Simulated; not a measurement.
# Pt5Hf, a composed functional: a self-consistent calculation at fixed positions

Program: an electronic-structure code (development build), plane waves with its own PAW datasets. The cell is a known structure type with other elements put in, then strained and with its atoms displaced. It was generated, and needn't be a real material.

## Input

Lengths are in Å, energies in eV and positions fractional. Keys for the starting density, mixing and convergence are left out.

```yaml
crystal:
  lattice:
    - [2.519567, 4.361146, -0.00774]
    - [-2.62339, 4.421088, -0.016108]
    - [0.006874, -0.011312, 4.35654]
  atoms:
    - { symbol: Pt, position: [0.34329, 0.328979, 0.990493] }
    - { symbol: Pt, position: [0.678658, 0.676889, 0.993583] }
    - { symbol: Pt, position: [0.489931, 0.504222, 0.501978] }
    - { symbol: Pt, position: [0.496263, 0.013826, 0.506829] }
    - { symbol: Pt, position: [0.001902, 0.497772, 0.503964] }
    - { symbol: Hf, position: [0.010634, 0.97935, 0.007273] }
kpoints:
  mp_grid: { grid: [4, 4, 4], shift: [0.0, 0.0, 0.5] }
magnetization:
  spin_polarized: false
scf:
  occupations: { method: fermi_dirac }
  lower_state_search: "off"
hamiltonian:
  pseudopotentials: { kind: paw }
  xc: { exchange: { rpbe: 0.53, pbe: 0.47 }, correlation: lyp }
basis:
  ecutwfc: 420
```

## Result

- Free energy: -78296.8859 eV per cell, -13049.4810 eV per atom (its zero depends on the PAW datasets)
- Energy extrapolated to zero smearing: -78296.8071 eV per cell
- Valence electrons: 116
- k-points at the start of the run: 32
- Spin: not polarised

Electrons near each atom are the smooth valence density's integral over a sphere (radii in Å: Pt 1.40, Hf 1.40). The spheres may overlap, only waves up to 11 Å⁻¹ are summed, and the values aren't ionic charges.

| Atom | Electrons |
|---|---|
| Pt 1 | 17.38 |
| Pt 2 | 17.32 |
| Pt 3 | 17.47 |
| Pt 4 | 17.45 |
| Pt 5 | 17.50 |
| Hf 6 | 23.70 |

Long-wave Fourier components of the smooth valence density, as its integral over the cell times exp(-iG·r), in electrons:

| h k l | d, Å | Re | Im |
|---|---|---|---|
| 0 1 0 | 4.483 | -6.34 | 1.95 |
| 1 0 0 | 4.392 | -6.97 | -1.83 |
| 1 1 0 | 4.390 | -8.36 | 4.04 |
| 0 0 1 | 4.356 | 6.90 | 1.56 |
| 0 1 -1 | 3.133 | 18.2 | 4.63 |
| 0 1 1 | 3.116 | 18.8 | 2.08 |
| 1 1 -1 | 3.100 | 16.8 | 3.11 |
| 1 0 1 | 3.093 | 17.8 | -1.01 |
| 1 0 -1 | 3.093 | 17.6 | 2.41 |
| 1 1 1 | 3.084 | 16.3 | -0.93 |
| 1 -1 0 | 2.571 | 24.1 | -3.90 |
| 1 2 0 | 2.570 | 24.0 | 2.46 |
| 2 1 0 | 2.518 | 23.7 | -4.03 |
| 0 2 0 | 2.242 | 27.1 | 2.32 |

This state isn't known to be the ground state.
